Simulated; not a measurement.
# Nb6P2, a composed functional: a self-consistent calculation at fixed positions

Program: an electronic-structure code (development build), plane waves with its own PAW datasets. The cell is a known structure type with other elements put in, at an estimated volume. It was generated, and needn't be a real material.

## Input

Lengths are in Å, energies in eV and positions fractional. Keys for the starting density, mixing and convergence are left out.

```yaml
crystal:
  lattice:
    - [5.001609, 0.0, 0.0]
    - [0.0, 5.001609, 0.0]
    - [0.0, 0.0, 5.001609]
  atoms:
    - { symbol: Nb, position: [0.25, 0.0, 0.5] }
    - { symbol: Nb, position: [0.5, 0.75, 0.0] }
    - { symbol: Nb, position: [0.75, 0.0, 0.5] }
    - { symbol: Nb, position: [0.5, 0.25, 0.0] }
    - { symbol: Nb, position: [0.0, 0.5, 0.75] }
    - { symbol: Nb, position: [0.0, 0.5, 0.25] }
    - { symbol: P, position: [0.0, 0.0, 0.0] }
    - { symbol: P, position: [0.5, 0.5, 0.5] }
kpoints:
  mp_grid: { grid: [4, 4, 4], shift: [0.5, 0.5, 0.5] }
magnetization:
  spin_polarized: false
scf:
  occupations: { method: fermi_dirac }
  lower_state_search: "off"
hamiltonian:
  pseudopotentials: { kind: paw }
  xc: { exchange: { rpbe: 0.53, pbe: 0.47 }, correlation: pbe }
basis:
  ecutwfc: 420
```

## Result

- Free energy: -28853.7755 eV per cell, -3606.7219 eV per atom (its zero depends on the PAW datasets)
- Energy extrapolated to zero smearing: -28853.6971 eV per cell
- Valence electrons: 88
- k-points at the start of the run: 4
- Spin: not polarised

Electrons near each atom are the smooth valence density's integral over a sphere (radii in Å: Nb 1.40, P 1.39). The spheres may overlap, only waves up to 11 Å⁻¹ are summed, and the values aren't ionic charges.

| Atom | Electrons |
|---|---|
| Nb 1 | 11.73 |
| Nb 2 | 11.73 |
| Nb 3 | 11.73 |
| Nb 4 | 11.73 |
| Nb 5 | 11.73 |
| Nb 6 | 11.73 |
| P 7 | 4.80 |
| P 8 | 4.80 |

Long-wave Fourier components of the smooth valence density, as the integral over the cell of the density times exp(-iG·r), in electrons:

| h k l | d, Å | Re | Im |
|---|---|---|---|
| 0 1 1 | 3.537 | -11.4 | 0.00 |
| 0 1 -1 | 3.537 | -11.4 | 0.00 |
| 1 0 1 | 3.537 | -11.4 | 0.00 |
| 1 0 -1 | 3.537 | -11.4 | 0.00 |
| 1 1 0 | 3.537 | -11.4 | 0.00 |
| 1 -1 0 | 3.537 | -11.4 | 0.00 |
| 0 0 2 | 2.501 | 13.1 | 0.00 |
| 0 2 0 | 2.501 | 13.1 | 0.00 |
| 2 0 0 | 2.501 | 13.1 | 0.00 |
| 0 1 2 | 2.237 | 18.0 | 0.00 |
| 0 1 -2 | 2.237 | 18.0 | 0.00 |
| 0 2 1 | 2.237 | -18.0 | 0.00 |
| 0 2 -1 | 2.237 | -18.0 | 0.00 |
| 1 0 2 | 2.237 | -18.0 | 0.00 |

This state isn't known to be the ground state.
